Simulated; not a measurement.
# Te4In2Cd, PBE: a self-consistent calculation at fixed positions

Program: an electronic-structure code (development build), plane waves with its own PAW datasets. The cell is a crystal's, with a point defect. It was generated, and needn't be a real material.

## Input

Lengths are in Å, energies in eV and positions fractional. Keys for the starting density, mixing and convergence are left out.

```yaml
crystal:
  lattice:
    - [-0.068539, 6.074277, -0.014995]
    - [6.277111, -0.068539, -0.04398]
    - [3.148234, 3.017853, -6.428423]
  atoms:
    - { symbol: Te, position: [0.010319, 0.012017, 0.004383] }
    - { symbol: In, position: [0.488719, 0.511202, 0.980849] }
    - { symbol: In, position: [0.737588, 0.245516, 0.528821] }
    - { symbol: Te, position: [0.387382, 0.415881, 0.739419] }
    - { symbol: Te, position: [0.606796, 0.136495, 0.239565] }
    - { symbol: Te, position: [0.883121, 0.875635, 0.741668] }
    - { symbol: Cd, position: [0.127072, 0.672951, 0.244758] }
kpoints:
  mp_grid: { grid: [4, 3, 3], shift: [0.5, 0.0, 0.0] }
magnetization:
  spin_polarized: false
scf:
  occupations: { method: fermi_dirac }
  lower_state_search: "off"
hamiltonian:
  pseudopotentials: { kind: paw }
  xc: pbe
basis:
  ecutwfc: 420
```

## Result

- Free energy: -47367.4848 eV per cell, -6766.7835 eV per atom (its zero depends on the PAW datasets)
- Energy extrapolated to zero smearing: -47367.4299 eV per cell
- Valence electrons: 110
- k-points at the start of the run: 18
- Spin: not polarised

Electrons near each atom are the smooth valence density's integral over a sphere (radii in Å: Te 1.40, In 1.40, Cd 1.40). The spheres may overlap, only waves up to 11 Å⁻¹ are summed, and the values aren't ionic charges.

| Atom | Electrons |
|---|---|
| Te 1 | 14.20 |
| In 2 | 11.70 |
| In 3 | 11.53 |
| Te 4 | 14.28 |
| Te 5 | 14.12 |
| Te 6 | 14.21 |
| Cd 7 | 18.79 |

Long-wave Fourier components of the smooth valence density, as its integral over the cell times exp(-iG·r), in electrons:

| h k l | d, Å | Re | Im |
|---|---|---|---|
| 0 0 1 | 6.398 | 13.8 | -1.19 |
| 0 1 1 | 5.666 | 7.38 | 5.96 |
| 0 1 0 | 5.604 | 1.35 | -2.89 |
| 1 0 1 | 5.497 | -3.16 | -15.7 |
| 1 0 0 | 5.476 | 3.26 | 5.09 |
| 1 -1 0 | 4.413 | 8.48 | -4.25 |
| 1 1 1 | 4.316 | 15.6 | -0.03 |
| 1 -1 -1 | 3.643 | 33.3 | -44.4 |
| 1 -1 1 | 3.623 | 17.7 | 47.1 |
| 1 1 2 | 3.600 | 24.0 | -48.9 |
| 1 1 0 | 3.557 | 35.9 | 45.0 |
| 0 1 2 | 3.551 | 0.79 | -18.1 |
| 0 1 -1 | 3.505 | -1.97 | 10.9 |
| 1 0 2 | 3.499 | 2.75 | 8.66 |

This state isn't known to be the ground state.
